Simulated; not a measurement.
# Cs2Sb2O4, PBE: a self-consistent calculation at fixed positions

Program: an electronic-structure code (development build), plane waves with its own PAW datasets. The cell is strained, with displaced atoms. It was generated, and needn't be a real material.

## Input

Lengths are in Å, energies in eV and positions fractional. Keys for the starting density, mixing and convergence are left out.

```yaml
crystal:
  lattice:
    - [4.054512, 4.942981, -0.038202]
    - [4.179073, -5.046254, -0.039324]
    - [3.039775, -0.038103, -4.992399]
  atoms:
    - { symbol: Cs, position: [0.671018, 0.347543, 0.739312] }
    - { symbol: Cs, position: [0.351073, 0.64034, 0.273391] }
    - { symbol: Sb, position: [0.080727, 0.914403, 0.751934] }
    - { symbol: Sb, position: [0.912659, 0.076234, 0.260487] }
    - { symbol: O, position: [0.792731, 0.868314, 0.71375] }
    - { symbol: O, position: [0.123483, 0.216955, 0.799898] }
    - { symbol: O, position: [0.218156, 0.127035, 0.283395] }
    - { symbol: O, position: [0.876855, 0.79829, 0.190401] }
kpoints:
  mp_grid: { grid: [3, 3, 4], shift: [0.0, 0.5, 0.5] }
magnetization:
  spin_polarized: false
scf:
  occupations: { method: fermi_dirac }
  lower_state_search: "off"
hamiltonian:
  pseudopotentials: { kind: paw }
  xc: pbe
basis:
  ecutwfc: 420
```

## Result

- Free energy: -26581.9089 eV per cell, -3322.7386 eV per atom (its zero depends on the PAW datasets)
- Energy extrapolated to zero smearing: -26581.9089 eV per cell
- Valence electrons: 72
- k-points at the start of the run: 18
- Spin: not polarised

Electrons near each atom are the smooth valence density's integral over a sphere (radii in Å: Cs 1.40, Sb 1.40, O 0.95). The spheres may overlap, only waves up to 11 Å⁻¹ are summed, and the values aren't ionic charges.

| Atom | Electrons |
|---|---|
| Cs 1 | 6.69 |
| Cs 2 | 6.69 |
| Sb 3 | 13.32 |
| Sb 4 | 13.29 |
| O 5 | 5.69 |
| O 6 | 5.60 |
| O 7 | 5.63 |
| O 8 | 5.66 |

Long-wave Fourier components of the smooth valence density, as the integral over the cell of the density times exp(-iG·r), in electrons:

| h k l | d, Å | Re | Im |
|---|---|---|---|
| 0 1 0 | 5.785 | 24.7 | 0.28 |
| 1 0 0 | 5.671 | 25.4 | 0.77 |
| 0 1 1 | 4.997 | -0.63 | -0.33 |
| 1 -1 0 | 4.993 | 27.1 | 0.32 |
| 0 0 1 | 4.964 | -0.54 | 0.17 |
| 1 0 1 | 4.924 | 1.34 | 1.35 |
| 1 1 1 | 4.030 | -0.85 | -0.04 |
| 1 -1 1 | 3.521 | 15.7 | -1.79 |
| 1 -1 -1 | 3.520 | -13.6 | -0.09 |
| 1 1 0 | 3.495 | 17.1 | 1.07 |
| 0 2 1 | 3.174 | -29.8 | -0.97 |
| 0 1 -1 | 3.148 | 1.38 | 0.87 |
| 1 0 -1 | 3.129 | 0.51 | -1.01 |
| 2 0 1 | 3.099 | 28.0 | -0.66 |

This state isn't known to be the ground state.
